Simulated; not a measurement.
# Ta2Zn6, a composed functional: a self-consistent calculation at fixed positions

Program: an electronic-structure code (development build), plane waves with its own PAW datasets. The cell is a known structure type with other elements put in, then strained and with its atoms displaced. It was generated, and needn't be a real material.

## Input

Lengths are in Å, energies in eV and positions fractional. Keys for the starting density, mixing and convergence are left out.

```yaml
crystal:
  lattice:
    - [-0.096372, 3.889306, 0.033156]
    - [3.711123, -0.096372, -0.02596]
    - [1.860932, 1.828066, -7.733633]
  atoms:
    - { symbol: Ta, position: [0.141438, 0.114375, 0.747659] }
    - { symbol: Ta, position: [0.899112, 0.936343, 0.20165] }
    - { symbol: Zn, position: [0.459305, 0.998231, 0.995773] }
    - { symbol: Zn, position: [0.986342, 0.530954, 0.005676] }
    - { symbol: Zn, position: [0.753067, 0.256652, 0.486117] }
    - { symbol: Zn, position: [0.231402, 0.713294, 0.50464] }
    - { symbol: Zn, position: [0.606151, 0.645844, 0.75098] }
    - { symbol: Zn, position: [0.394222, 0.358929, 0.245365] }
kpoints:
  mp_grid: { grid: [3, 3, 1], shift: [0, 0, 0] }
magnetization:
  spin_polarized: false
scf:
  occupations: { method: fermi_dirac }
hamiltonian:
  pseudopotentials: { kind: paw }
  xc: { exchange: pbe, correlation: pbe, exx: { coeff: 0.094 } }
basis:
  ecutwfc: 420
```

## Result

The hybrid ran on the mesh above. Its free energy and density were then corrected to a 5×5×3 mesh, by adding the change that a PBE run showed between the two meshes.

- Free energy: -39774.3206 eV per cell, -4971.7901 eV per atom (its zero depends on the PAW datasets)
- Valence electrons: 98
- k-points at the start of the run: 5
- Spin: not polarised

Electrons near each atom are the smooth valence density's integral over a sphere (radii in Å: Ta 1.40, Zn 1.40). The spheres may overlap, only waves up to 11 Å⁻¹ are summed, and the values aren't ionic charges.

| Atom | Electrons |
|---|---|
| Ta 1 | 11.34 |
| Ta 2 | 11.46 |
| Zn 3 | 11.96 |
| Zn 4 | 12.08 |
| Zn 5 | 11.57 |
| Zn 6 | 11.61 |
| Zn 7 | 11.77 |
| Zn 8 | 11.76 |

Long-wave Fourier components of the smooth valence density, as its integral over the cell times exp(-iG·r), in electrons:

| h k l | d, Å | Re | Im |
|---|---|---|---|
| 0 0 1 | 7.736 | 3.77 | -0.22 |
| 0 0 2 | 3.868 | 3.49 | -4.65 |
| 1 0 0 | 3.783 | -1.35 | -3.04 |
| 1 0 1 | 3.753 | 1.28 | -1.92 |
| 0 1 1 | 3.616 | -2.75 | 2.69 |
| 0 1 0 | 3.595 | -0.53 | -0.34 |
| 1 0 -1 | 3.128 | 0.85 | 1.19 |
| 1 0 2 | 3.078 | 6.20 | -3.58 |
| 0 1 2 | 3.029 | 1.42 | 1.44 |
| 0 1 -1 | 2.991 | 11.6 | 2.77 |
| 1 -1 0 | 2.752 | -4.50 | -2.87 |
| 1 1 1 | 2.617 | -4.12 | -5.25 |
| 1 -1 -1 | 2.611 | 3.88 | -5.20 |
| 0 0 3 | 2.579 | -4.63 | -3.66 |

This state isn't known to be the ground state.
